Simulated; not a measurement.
# Si2Ag2Gd, r2SCAN: a self-consistent calculation at fixed positions

Program: an electronic-structure code (development build), plane waves with its own PAW datasets. The cell is a slab in vacuum. It was generated, and needn't be a real material.

## Input

Lengths are in Å, energies in eV and positions fractional. Keys for the starting density, mixing and convergence are left out.

```yaml
crystal:
  lattice:
    - [6.100181, 0.0, 0.0]
    - [1.641285, -3.958526, 0.0]
    - [0.0, 0.0, 20.41430218]
  atoms:
    - { symbol: Si, position: [0.406523, 0.233418, 0.53658382] }
    - { symbol: Si, position: [0.988592, 0.442901, 0.58362525] }
    - { symbol: Ag, position: [0.504665, 0.249976, 0.41637475] }
    - { symbol: Ag, position: [0.63312, 0.65816, 0.51784858] }
    - { symbol: Gd, position: [0.080558, 0.948002, 0.46492069] }
kpoints:
  mp_grid: { grid: [3, 5, 1], shift: [0.5, 0.0, 0.0] }
magnetization:
  spin_polarized: false
scf:
  occupations: { method: fermi_dirac }
hamiltonian:
  pseudopotentials: { kind: paw }
  xc: r2scan
efield:
  axis: 3
  dipole_correction: true
basis:
  ecutwfc: 500
```

## Result

- Free energy: -25821.1965 eV per cell, -5164.2393 eV per atom (its zero depends on the PAW datasets)
- Energy extrapolated to zero smearing: -25821.1020 eV per cell
- Valence electrons: 64
- k-points at the start of the run: 8
- Spin: not polarised

Electrons near each atom are the smooth valence density's integral over a sphere (radii in Å: Si 1.40, Ag 1.40, Gd 1.40). The spheres may overlap, only waves up to 11 Å⁻¹ are summed, and the values aren't ionic charges.

| Atom | Electrons |
|---|---|
| Si 1 | 3.27 |
| Si 2 | 2.98 |
| Ag 3 | 18.03 |
| Ag 4 | 18.26 |
| Gd 5 | 15.76 |

Long-wave Fourier components of the smooth valence density, as its integral over the cell times exp(-iG·r), in electrons:

| h k l | d, Å | Re | Im |
|---|---|---|---|
| 0 0 1 | 20.414 | -59.4 | -8.30 |
| 0 0 2 | 10.207 | 47.2 | 14.2 |
| 0 0 3 | 6.805 | -31.3 | -16.2 |
| 1 0 0 | 5.635 | -14.6 | 4.30 |
| 1 0 1 | 5.432 | 10.4 | 0.85 |
| 1 0 -1 | 5.432 | 15.2 | -9.55 |
| 0 0 4 | 5.104 | 16.1 | 13.9 |
| 1 0 2 | 4.933 | -3.26 | -3.18 |
| 1 0 -2 | 4.933 | -12.7 | 12.2 |
| 1 0 3 | 4.340 | -4.97 | 1.24 |
| 1 0 -3 | 4.340 | 8.41 | -10.7 |
| 0 0 5 | 4.083 | -4.87 | -8.29 |
| 1 1 0 | 4.050 | 6.17 | -1.15 |
| 1 1 1 | 3.973 | 2.52 | -1.49 |

This state isn't known to be the ground state.
